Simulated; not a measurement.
# PbPu3, r2SCAN: a self-consistent calculation at fixed positions

Program: an electronic-structure code (development build), plane waves with its own PAW datasets. The cell matches entry 1523091 of the Crystallography Open Database, at 1.015 times its volume per atom.

## Input

Lengths are in Å, energies in eV and positions fractional. Keys for the starting density, mixing and convergence are left out.

```yaml
crystal:
  lattice:
    - [4.76004375, 0.0, 0.0]
    - [0.0, 4.76004375, 0.0]
    - [0.0, 0.0, 4.76004375]
  atoms:
    - { symbol: Pb, position: [0.0, 0.0, 0.0] }
    - { symbol: Pu, position: [0.0, 0.5, 0.5] }
    - { symbol: Pu, position: [0.5, 0.0, 0.5] }
    - { symbol: Pu, position: [0.5, 0.5, 0.0] }
kpoints:
  mp_grid: { grid: [4, 4, 4], shift: [0.5, 0.5, 0.5] }
magnetization:
  spin_polarized: false
scf:
  occupations: { method: fermi_dirac, width: 0.0384 }
  lower_state_search: standard
hamiltonian:
  pseudopotentials: { kind: paw }
  xc: r2scan
basis:
  ecutwfc: 500
```

## Result

- Free energy: -57148.3828 eV per cell, -14287.0957 eV per atom (its zero depends on the PAW datasets)
- Energy extrapolated to zero smearing: -57148.3452 eV per cell
- Valence electrons: 62
- k-points at the start of the run: 32 (the crystal's symmetry wasn't imposed)
- Spin: not polarised

Electrons near each atom are the smooth valence density's integral over a sphere (radii in Å: Pb 1.40, Pu 1.40). The spheres may overlap, only waves up to 11 Å⁻¹ are summed, and the values aren't ionic charges.

| Atom | Electrons |
|---|---|
| Pb 1 | 12.24 |
| Pu 2 | 13.31 |
| Pu 3 | 13.31 |
| Pu 4 | 13.31 |

Long-wave Fourier components of the smooth valence density, as the integral over the cell of the density times exp(-iG·r), in electrons:

| h k l | d, Å | Re | Im |
|---|---|---|---|
| 0 0 1 | 4.760 | -0.77 | 0.00 |
| 0 1 0 | 4.760 | -0.81 | 0.00 |
| 1 0 0 | 4.760 | -0.82 | 0.00 |
| 0 1 1 | 3.366 | 0.07 | 0.00 |
| 0 1 -1 | 3.366 | 0.07 | 0.00 |
| 1 0 1 | 3.366 | 0.03 | 0.00 |
| 1 0 -1 | 3.366 | 0.03 | 0.00 |
| 1 1 0 | 3.366 | 0.02 | 0.00 |
| 1 -1 0 | 3.366 | 0.02 | 0.00 |
| 1 1 1 | 2.748 | 26.2 | 0.00 |
| 1 1 -1 | 2.748 | 26.2 | 0.00 |
| 1 -1 1 | 2.748 | 26.2 | 0.00 |
| 1 -1 -1 | 2.748 | 26.2 | 0.00 |
| 0 0 2 | 2.380 | 20.8 | 0.00 |

This state isn't known to be the ground state.
